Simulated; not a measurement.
# Sc8Pt4, r2SCAN with spin-orbit coupling: a self-consistent calculation at fixed positions

Program: an electronic-structure code (development build), plane waves with its own PAW datasets. The cell is strained, with displaced atoms. It was generated, and needn't be a real material.

## Input

Lengths are in Å, energies in eV and positions fractional. Keys for the starting density, mixing and convergence are left out.

```yaml
crystal:
  lattice:
    - [6.726708, -0.046289, 0.050046]
    - [-0.031536, 4.539304, -0.019088]
    - [0.0623, -0.034878, 8.30099]
  atoms:
    - { symbol: Sc, position: [0.992309, 0.232908, 0.677153] }
    - { symbol: Sc, position: [0.502297, 0.74775, 0.165048] }
    - { symbol: Sc, position: [0.496034, 0.228081, 0.838692] }
    - { symbol: Sc, position: [0.041449, 0.726897, 0.318216] }
    - { symbol: Sc, position: [0.836807, 0.265482, 0.086995] }
    - { symbol: Sc, position: [0.638453, 0.758906, 0.568555] }
    - { symbol: Sc, position: [0.367192, 0.29942, 0.461312] }
    - { symbol: Sc, position: [0.128233, 0.798549, 0.921769] }
    - { symbol: Pt, position: [0.22996, 0.243173, 0.099172] }
    - { symbol: Pt, position: [0.267157, 0.765438, 0.605599] }
    - { symbol: Pt, position: [0.754612, 0.233896, 0.407566] }
    - { symbol: Pt, position: [0.749938, 0.776023, 0.900265] }
kpoints:
  mp_grid: { grid: [3, 4, 2], shift: [0.5, 0.5, 0.5] }
magnetization:
  noncollinear: true
  spin_orbit: true
scf:
  occupations: { method: fermi_dirac, width: 0.0964 }
hamiltonian:
  pseudopotentials: { kind: paw_fr }
  xc: r2scan
basis:
  ecutwfc: 500
```

## Result

- Free energy: -67178.5148 eV per cell, -5598.2096 eV per atom (its zero depends on the PAW datasets)
- Energy extrapolated to zero smearing: -67178.3330 eV per cell
- Valence electrons: 160
- k-points at the start of the run: 12
- Spin: spinor wavefunctions, with every site's spin moment under 0.01 μB

Electrons near each atom are the smooth valence density's integral over a sphere (radii in Å: Sc 1.40, Pt 1.40). The spheres may overlap, only waves up to 11 Å⁻¹ are summed, and the values aren't ionic charges.

| Atom | Electrons |
|---|---|
| Sc 1 | 9.40 |
| Sc 2 | 9.39 |
| Sc 3 | 9.43 |
| Sc 4 | 9.34 |
| Sc 5 | 9.63 |
| Sc 6 | 9.71 |
| Sc 7 | 9.72 |
| Sc 8 | 9.72 |
| Pt 9 | 17.06 |
| Pt 10 | 17.19 |
| Pt 11 | 17.09 |
| Pt 12 | 17.13 |

Long-wave Fourier components of the smooth valence density, as its integral over the cell times exp(-iG·r), in electrons:

| h k l | d, Å | Re | Im |
|---|---|---|---|
| 0 0 1 | 8.300 | 0.34 | 2.24 |
| 1 0 0 | 6.726 | -0.60 | -0.39 |
| 1 0 1 | 5.264 | 6.54 | -1.55 |
| 1 0 -1 | 5.188 | 5.86 | 3.58 |
| 0 1 0 | 4.539 | 6.18 | -0.12 |
| 0 0 2 | 4.150 | 20.6 | -3.57 |
| 0 1 -1 | 3.996 | 20.9 | -5.35 |
| 0 1 1 | 3.969 | -12.8 | 6.60 |
| 1 -1 0 | 3.787 | -1.30 | 4.44 |
| 1 1 0 | 3.739 | 3.84 | -1.00 |
| 1 0 2 | 3.555 | -33.7 | 3.39 |
| 1 0 -2 | 3.509 | 24.0 | 0.10 |
| 1 -1 1 | 3.465 | 22.8 | -0.54 |
| 1 -1 -1 | 3.425 | 19.1 | -7.32 |

This state isn't known to be the ground state.
